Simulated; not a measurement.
# Na2MgC2O6, r2SCAN: a self-consistent calculation at fixed positions

Program: an electronic-structure code (development build), plane waves with its own PAW datasets. The cell is strained, with displaced atoms. It was generated, and needn't be a real material.

## Input

Lengths are in Å, energies in eV and positions fractional. Keys for the starting density, mixing and convergence are left out.

```yaml
crystal:
  lattice:
    - [2.544979, 4.385005, 0.079884]
    - [-2.510455, 4.365072, 0.009789]
    - [0.06607, -2.859389, 5.550728]
  atoms:
    - { symbol: Na, position: [0.224147, 0.192643, 0.587789] }
    - { symbol: Na, position: [0.787673, 0.809532, 0.398129] }
    - { symbol: Mg, position: [0.983053, 0.013402, 0.98357] }
    - { symbol: C, position: [0.587608, 0.609692, 0.781388] }
    - { symbol: C, position: [0.403953, 0.397466, 0.225943] }
    - { symbol: O, position: [0.761685, 0.314053, 0.750773] }
    - { symbol: O, position: [0.68107, 0.786205, 0.774356] }
    - { symbol: O, position: [0.283144, 0.674432, 0.765625] }
    - { symbol: O, position: [0.203997, 0.686211, 0.224454] }
    - { symbol: O, position: [0.341, 0.200599, 0.231299] }
    - { symbol: O, position: [0.704345, 0.316067, 0.232066] }
kpoints:
  mp_grid: { grid: [4, 4, 3], shift: [0.5, 0.5, 0.5] }
magnetization:
  spin_polarized: false
scf:
  occupations: { method: fermi_dirac }
  lower_state_search: "off"
hamiltonian:
  pseudopotentials: { kind: paw }
  xc: r2scan
basis:
  ecutwfc: 500
```

## Result

- Free energy: -8824.2519 eV per cell, -802.2047 eV per atom (its zero depends on the PAW datasets)
- Energy extrapolated to zero smearing: -8824.2519 eV per cell
- Valence electrons: 72
- k-points at the start of the run: 24
- Spin: not polarised

Electrons near each atom are the smooth valence density's integral over a sphere (radii in Å: Na 1.40, Mg 1.40, C 1.06, O 0.95). The spheres may overlap, only waves up to 11 Å⁻¹ are summed, and the values aren't ionic charges.

| Atom | Electrons |
|---|---|
| Na 1 | 8.26 |
| Na 2 | 8.29 |
| Mg 3 | 9.29 |
| C 4 | 5.96 |
| C 5 | 6.06 |
| O 6 | 6.03 |
| O 7 | 6.10 |
| O 8 | 5.89 |
| O 9 | 5.98 |
| O 10 | 6.14 |
| O 11 | 5.92 |

Long-wave Fourier components of the smooth valence density, as the integral over the cell of the density times exp(-iG·r), in electrons:

| h k l | d, Å | Re | Im |
|---|---|---|---|
| 0 0 1 | 5.578 | 0.15 | 0.30 |
| 1 0 0 | 4.283 | 0.72 | 1.08 |
| 1 1 -1 | 4.211 | 3.54 | -1.19 |
| 0 1 0 | 4.207 | 3.27 | -0.64 |
| 1 1 0 | 3.909 | 5.82 | 2.65 |
| 0 1 -1 | 3.890 | 7.21 | 0.75 |
| 1 0 -1 | 3.834 | 7.50 | 0.52 |
| 1 0 1 | 3.082 | 0.83 | 1.04 |
| 0 1 1 | 2.999 | -1.63 | 0.51 |
| 1 1 -2 | 2.993 | -1.62 | -1.73 |
| 0 0 2 | 2.789 | -17.2 | 0.86 |
| 1 1 1 | 2.685 | 27.9 | 1.68 |
| 0 1 -2 | 2.673 | 29.3 | -3.28 |
| 1 0 -2 | 2.619 | 28.0 | -2.20 |

This state isn't known to be the ground state.
